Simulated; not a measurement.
# Ti2Pr2Ge2, LDA: a self-consistent calculation at fixed positions

Program: an electronic-structure code (development build), plane waves with its own PAW datasets. The cell is strained, with displaced atoms. It was generated, and needn't be a real material.

## Input

Lengths are in Å, energies in eV and positions fractional. Keys for the starting density, mixing and convergence are left out.

```yaml
crystal:
  lattice:
    - [4.240008, 0.024227, 0.002979]
    - [0.024227, 4.202374, 0.010357]
    - [0.005696, 0.019804, 8.076853]
  atoms:
    - { symbol: Ti, position: [0.822324, 0.271413, 0.023057] }
    - { symbol: Ti, position: [0.231068, 0.769837, 0.004876] }
    - { symbol: Pr, position: [0.255255, 0.27684, 0.662112] }
    - { symbol: Pr, position: [0.795997, 0.724149, 0.331529] }
    - { symbol: Ge, position: [0.227063, 0.232197, 0.236341] }
    - { symbol: Ge, position: [0.725773, 0.721739, 0.780068] }
kpoints:
  mp_grid: { grid: [4, 4, 3], shift: [0.0, 0.0, 0.5] }
magnetization:
  spin_polarized: false
scf:
  occupations: { method: fermi_dirac }
  lower_state_search: "off"
hamiltonian:
  pseudopotentials: { kind: paw }
  xc: lda
basis:
  ecutwfc: 420
```

## Result

- Free energy: -26837.5897 eV per cell, -4472.9316 eV per atom (its zero depends on the PAW datasets)
- Energy extrapolated to zero smearing: -26837.0759 eV per cell
- Valence electrons: 78
- k-points at the start of the run: 26
- Spin: not polarised

Electrons near each atom are the smooth valence density's integral over a sphere (radii in Å: Ti 1.40, Pr 1.40, Ge 1.40). The spheres may overlap, only waves up to 11 Å⁻¹ are summed, and the values aren't ionic charges.

| Atom | Electrons |
|---|---|
| Ti 1 | 10.92 |
| Ti 2 | 10.83 |
| Pr 3 | 10.39 |
| Pr 4 | 10.45 |
| Ge 5 | 13.20 |
| Ge 6 | 13.05 |

Long-wave Fourier components of the smooth valence density, as its integral over the cell times exp(-iG·r), in electrons:

| h k l | d, Å | Re | Im |
|---|---|---|---|
| 0 0 1 | 8.077 | 14.2 | -2.37 |
| 1 0 0 | 4.240 | 7.17 | -1.21 |
| 0 1 0 | 4.202 | -3.56 | -0.09 |
| 0 0 2 | 4.038 | -11.9 | -1.16 |
| 1 0 1 | 3.756 | -4.40 | -5.26 |
| 1 0 -1 | 3.752 | 11.8 | 6.47 |
| 0 1 1 | 3.735 | -8.97 | -1.59 |
| 0 1 -1 | 3.720 | 10.7 | 4.42 |
| 1 1 0 | 3.002 | -16.3 | -7.92 |
| 1 -1 0 | 2.968 | 15.9 | -1.04 |
| 1 0 2 | 2.926 | -9.66 | -0.97 |
| 1 0 -2 | 2.922 | 15.9 | -0.36 |
| 0 1 2 | 2.919 | -14.4 | -0.02 |
| 0 1 -2 | 2.905 | 17.1 | 1.06 |

This state isn't known to be the ground state.
